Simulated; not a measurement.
# Ge2Ga6, PBEsol: a self-consistent calculation at fixed positions

Program: an electronic-structure code (development build), plane waves with its own PAW datasets. The cell is a known structure type with other elements put in, at an estimated volume. It was generated, and needn't be a real material.

## Input

Lengths are in Å, energies in eV and positions fractional. Keys for the starting density, mixing and convergence are left out.

```yaml
crystal:
  lattice:
    - [2.949186, 5.108135, 0.0]
    - [-2.949186, 5.108135, 0.0]
    - [0.0, 0.0, 4.702698]
  atoms:
    - { symbol: Ge, position: [0.3333, 0.3334, 0.25] }
    - { symbol: Ge, position: [0.6666, 0.6667, 0.75] }
    - { symbol: Ga, position: [0.833, 0.833, 0.25] }
    - { symbol: Ga, position: [0.167, 0.666, 0.75] }
    - { symbol: Ga, position: [0.334, 0.833, 0.25] }
    - { symbol: Ga, position: [0.167, 0.167, 0.75] }
    - { symbol: Ga, position: [0.833, 0.334, 0.25] }
    - { symbol: Ga, position: [0.666, 0.167, 0.75] }
kpoints:
  mp_grid: { grid: [4, 4, 4], shift: [0.0, 0.0, 0.0] }
magnetization:
  spin_polarized: false
scf:
  occupations: { method: fermi_dirac }
  lower_state_search: "off"
hamiltonian:
  pseudopotentials: { kind: paw }
  xc: pbesol
basis:
  ecutwfc: 420
```

## Result

- Free energy: -30965.4028 eV per cell, -3870.6754 eV per atom (its zero depends on the PAW datasets)
- Energy extrapolated to zero smearing: -30965.3352 eV per cell
- Valence electrons: 106
- k-points at the start of the run: 21
- Spin: not polarised

Electrons near each atom are the smooth valence density's integral over a sphere (radii in Å: Ge 1.40, Ga 1.40). The spheres may overlap, only waves up to 11 Å⁻¹ are summed, and the values aren't ionic charges.

| Atom | Electrons |
|---|---|
| Ge 1 | 12.73 |
| Ge 2 | 12.73 |
| Ga 3 | 11.87 |
| Ga 4 | 11.87 |
| Ga 5 | 11.87 |
| Ga 6 | 11.87 |
| Ga 7 | 11.87 |
| Ga 8 | 11.87 |

Long-wave Fourier components of the smooth valence density, as its integral over the cell times exp(-iG·r), in electrons:

| h k l | d, Å | Re | Im |
|---|---|---|---|
| 0 1 0 | 5.108 | -0.98 | 0.00 |
| 1 0 0 | 5.108 | -0.98 | 0.00 |
| 1 1 0 | 5.108 | -0.98 | 0.00 |
| 0 1 1 | 3.460 | -1.06 | 0.01 |
| 0 1 -1 | 3.460 | 1.06 | -0.01 |
| 1 0 1 | 3.460 | -1.06 | -0.01 |
| 1 0 -1 | 3.460 | 1.06 | 0.01 |
| 1 1 1 | 3.460 | 1.06 | 0.00 |
| 1 1 -1 | 3.460 | -1.06 | 0.00 |
| 1 -1 0 | 2.949 | 1.14 | 0.01 |
| 1 2 0 | 2.949 | 1.14 | -0.01 |
| 2 1 0 | 2.949 | 1.14 | 0.01 |
| 0 2 0 | 2.554 | -33.4 | 0.01 |
| 2 0 0 | 2.554 | -33.4 | -0.01 |

This state isn't known to be the ground state.
